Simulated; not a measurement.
# Co4Al2, PBE: a self-consistent calculation at fixed positions

Program: an electronic-structure code (development build), plane waves with its own PAW datasets. The cell is a known structure type with other elements put in, at an estimated volume. It was generated, and needn't be a real material.

## Input

Lengths are in Å, energies in eV and positions fractional. Keys for the starting density, mixing and convergence are left out.

```yaml
crystal:
  lattice:
    - [0.0, 3.264156, 3.264156]
    - [3.264156, 0.0, 3.264156]
    - [3.264156, 3.264156, 0.0]
  atoms:
    - { symbol: Co, position: [0.625, 0.625, 0.625] }
    - { symbol: Co, position: [0.125, 0.625, 0.625] }
    - { symbol: Co, position: [0.625, 0.625, 0.125] }
    - { symbol: Co, position: [0.625, 0.125, 0.625] }
    - { symbol: Al, position: [0.0, 0.0, 0.0] }
    - { symbol: Al, position: [0.25, 0.25, 0.25] }
kpoints:
  mp_grid: { grid: [5, 5, 5], shift: [0.0, 0.0, 0.0] }
magnetization:
  spin_polarized: false
scf:
  occupations: { method: fermi_dirac }
  lower_state_search: "off"
hamiltonian:
  pseudopotentials: { kind: paw }
  xc: pbe
basis:
  ecutwfc: 420
```

## Result

- Free energy: -21580.2745 eV per cell, -3596.7124 eV per atom (its zero depends on the PAW datasets)
- Energy extrapolated to zero smearing: -21580.1361 eV per cell
- Valence electrons: 74
- k-points at the start of the run: 10
- Spin: not polarised

Electrons near each atom are the smooth valence density's integral over a sphere (radii in Å: Co 1.39, Al 1.40). The spheres may overlap, only waves up to 11 Å⁻¹ are summed, and the values aren't ionic charges.

| Atom | Electrons |
|---|---|
| Co 1 | 17.22 |
| Co 2 | 17.22 |
| Co 3 | 17.22 |
| Co 4 | 17.22 |
| Al 5 | 2.40 |
| Al 6 | 2.40 |

Long-wave Fourier components of the smooth valence density, as its integral over the cell times exp(-iG·r), in electrons:

| h k l | d, Å | Re | Im |
|---|---|---|---|
| 0 1 0 | 3.769 | -18.7 | 18.7 |
| 1 0 0 | 3.769 | -18.7 | 18.7 |
| 0 0 1 | 3.769 | -18.7 | 18.7 |
| 1 1 1 | 3.769 | -18.7 | -18.7 |
| 0 1 -1 | 2.308 | -0.04 | 0.00 |
| 1 0 -1 | 2.308 | -0.04 | 0.00 |
| 1 2 1 | 2.308 | -0.04 | 0.00 |
| 1 -1 0 | 2.308 | -0.04 | 0.00 |
| 2 1 1 | 2.308 | -0.04 | 0.00 |
| 1 1 2 | 2.308 | -0.04 | 0.00 |
| 0 2 1 | 1.968 | 13.1 | 13.1 |
| 1 1 -1 | 1.968 | 13.1 | -13.1 |
| 1 2 0 | 1.968 | 13.1 | 13.1 |
| 1 -1 1 | 1.968 | 13.1 | -13.1 |

This state isn't known to be the ground state.
